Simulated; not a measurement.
# Hg7Ti2, PBE0: a self-consistent calculation at fixed positions

Program: an electronic-structure code (development build), plane waves with its own PAW datasets. The cell is a crystal's, with a point defect. It was generated, and needn't be a real material.

## Input

Lengths are in Å, energies in eV and positions fractional. Keys for the starting density, mixing and convergence are left out.

```yaml
crystal:
  lattice:
    - [5.856921, 3.552291, -0.0222]
    - [5.783275, -3.431739, 0.153537]
    - [0.000374, 0.149973, -5.890055]
  atoms:
    - { symbol: Hg, position: [0.269828, 0.005606, 0.609215] }
    - { symbol: Hg, position: [0.005716, 0.733237, 0.936965] }
    - { symbol: Hg, position: [0.763952, 0.020798, 0.392408] }
    - { symbol: Hg, position: [0.991636, 0.241741, 0.115014] }
    - { symbol: Hg, position: [0.493057, 0.299746, 0.927731] }
    - { symbol: Hg, position: [0.741922, 0.530772, 0.587151] }
    - { symbol: Hg, position: [0.511367, 0.730413, 0.059241] }
    - { symbol: Ti, position: [0.320015, 0.665776, 0.728257] }
    - { symbol: Ti, position: [0.650192, 0.356162, 0.238394] }
kpoints:
  mp_grid: { grid: [2, 2, 2], shift: [0, 0, 0] }
magnetization:
  spin_polarized: false
scf:
  occupations: { method: fermi_dirac }
hamiltonian:
  pseudopotentials: { kind: paw }
  xc: pbe0
basis:
  ecutwfc: 420
```

## Result

The hybrid ran on the mesh above. Its free energy and density were then corrected to a 3×3×3 mesh, by adding the change that a PBE run showed between the two meshes.

- Free energy: -101684.6906 eV per cell, -11298.2990 eV per atom (its zero depends on the PAW datasets)
- Valence electrons: 164
- k-points at the start of the run: 8
- Spin: not polarised

Electrons near each atom are the smooth valence density's integral over a sphere (radii in Å: Hg 1.40, Ti 1.40). The spheres may overlap, only waves up to 11 Å⁻¹ are summed, and the values aren't ionic charges.

| Atom | Electrons |
|---|---|
| Hg 1 | 18.68 |
| Hg 2 | 18.68 |
| Hg 3 | 18.71 |
| Hg 4 | 18.76 |
| Hg 5 | 18.85 |
| Hg 6 | 18.64 |
| Hg 7 | 18.73 |
| Ti 8 | 11.38 |
| Ti 9 | 11.92 |

Long-wave Fourier components of the smooth valence density, as its integral over the cell times exp(-iG·r), in electrons:

| h k l | d, Å | Re | Im |
|---|---|---|---|
| 1 0 0 | 6.040 | -12.0 | 17.5 |
| 0 1 0 | 5.928 | -2.36 | 1.85 |
| 0 0 1 | 5.884 | 18.5 | 5.63 |
| 1 1 0 | 5.819 | 25.2 | -17.5 |
| 1 0 1 | 4.297 | 27.3 | -17.9 |
| 0 1 -1 | 4.283 | 3.69 | 10.9 |
| 1 1 -1 | 4.163 | 7.64 | 19.6 |
| 1 0 -1 | 4.137 | -29.1 | -4.77 |
| 1 1 1 | 4.113 | 2.99 | 9.84 |
| 0 1 1 | 4.077 | -38.5 | -7.40 |
| 1 -1 0 | 3.488 | 0.09 | -13.9 |
| 2 1 0 | 3.421 | -20.9 | 6.54 |
| 1 2 0 | 3.360 | -5.00 | 3.08 |
| 1 -1 1 | 3.070 | 36.0 | 7.54 |

This state isn't known to be the ground state.
